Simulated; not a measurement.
# La4Cd2As4, PBE: a self-consistent calculation at fixed positions

Program: an electronic-structure code (development build), plane waves with its own PAW datasets. The cell is a known structure type with other elements put in, then strained and with its atoms displaced. It was generated, and needn't be a real material.

## Input

Lengths are in Å, energies in eV and positions fractional. Keys for the starting density, mixing and convergence are left out.

```yaml
crystal:
  lattice:
    - [4.479889, 0.001175, -0.00509]
    - [2.237716, -8.532999, -0.010939]
    - [0.008593, -0.007472, -7.565822]
  atoms:
    - { symbol: La, position: [0.379047, 0.422895, 0.422262] }
    - { symbol: La, position: [0.725521, 0.592891, 0.910956] }
    - { symbol: La, position: [0.477725, 0.087126, 0.71213] }
    - { symbol: La, position: [0.506995, 0.89601, 0.272644] }
    - { symbol: Cd, position: [0.091385, 0.82024, 0.591742] }
    - { symbol: Cd, position: [0.864904, 0.202871, 0.088694] }
    - { symbol: As, position: [0.117196, 0.887516, 0.874728] }
    - { symbol: As, position: [0.917414, 0.119382, 0.487449] }
    - { symbol: As, position: [0.345108, 0.352195, 0.986449] }
    - { symbol: As, position: [0.665858, 0.682772, 0.497802] }
kpoints:
  mp_grid: { grid: [4, 2, 3], shift: [0.0, 0.0, 0.5] }
magnetization:
  spin_polarized: false
scf:
  occupations: { method: gaussian, width: 0.0622 }
  lower_state_search: "off"
hamiltonian:
  pseudopotentials: { kind: paw }
  xc: pbe
basis:
  ecutwfc: 420
```

## Result

- Free energy: -60939.0530 eV per cell, -6093.9053 eV per atom (its zero depends on the PAW datasets)
- Energy extrapolated to zero smearing: -60939.0408 eV per cell
- Valence electrons: 144
- k-points at the start of the run: 14
- Spin: not polarised

Electrons near each atom are the smooth valence density's integral over a sphere (radii in Å: La 1.40, Cd 1.40, As 1.40). The spheres may overlap, only waves up to 11 Å⁻¹ are summed, and the values aren't ionic charges.

| Atom | Electrons |
|---|---|
| La 1 | 8.16 |
| La 2 | 8.15 |
| La 3 | 8.36 |
| La 4 | 8.35 |
| Cd 5 | 19.17 |
| Cd 6 | 18.76 |
| As 7 | 14.30 |
| As 8 | 14.21 |
| As 9 | 14.13 |
| As 10 | 14.37 |

Long-wave Fourier components of the smooth valence density, as its integral over the cell times exp(-iG·r), in electrons:

| h k l | d, Å | Re | Im |
|---|---|---|---|
| 0 1 0 | 8.534 | 19.8 | 1.80 |
| 0 0 1 | 7.566 | -7.69 | 10.5 |
| 0 1 1 | 5.667 | -27.5 | -20.6 |
| 0 1 -1 | 5.656 | 9.60 | -35.3 |
| 1 0 0 | 4.334 | 12.5 | 2.96 |
| 1 1 0 | 4.332 | 29.9 | -0.63 |
| 0 2 0 | 4.267 | -21.8 | 5.66 |
| 0 0 2 | 3.783 | 42.4 | -3.42 |
| 1 1 1 | 3.764 | -9.71 | 5.91 |
| 1 0 1 | 3.763 | 12.0 | 2.08 |
| 1 0 -1 | 3.758 | -15.6 | -13.9 |
| 1 1 -1 | 3.755 | 8.21 | -2.52 |
| 0 2 1 | 3.720 | -5.63 | 17.4 |
| 0 2 -1 | 3.713 | 6.73 | 10.9 |

This state isn't known to be the ground state.
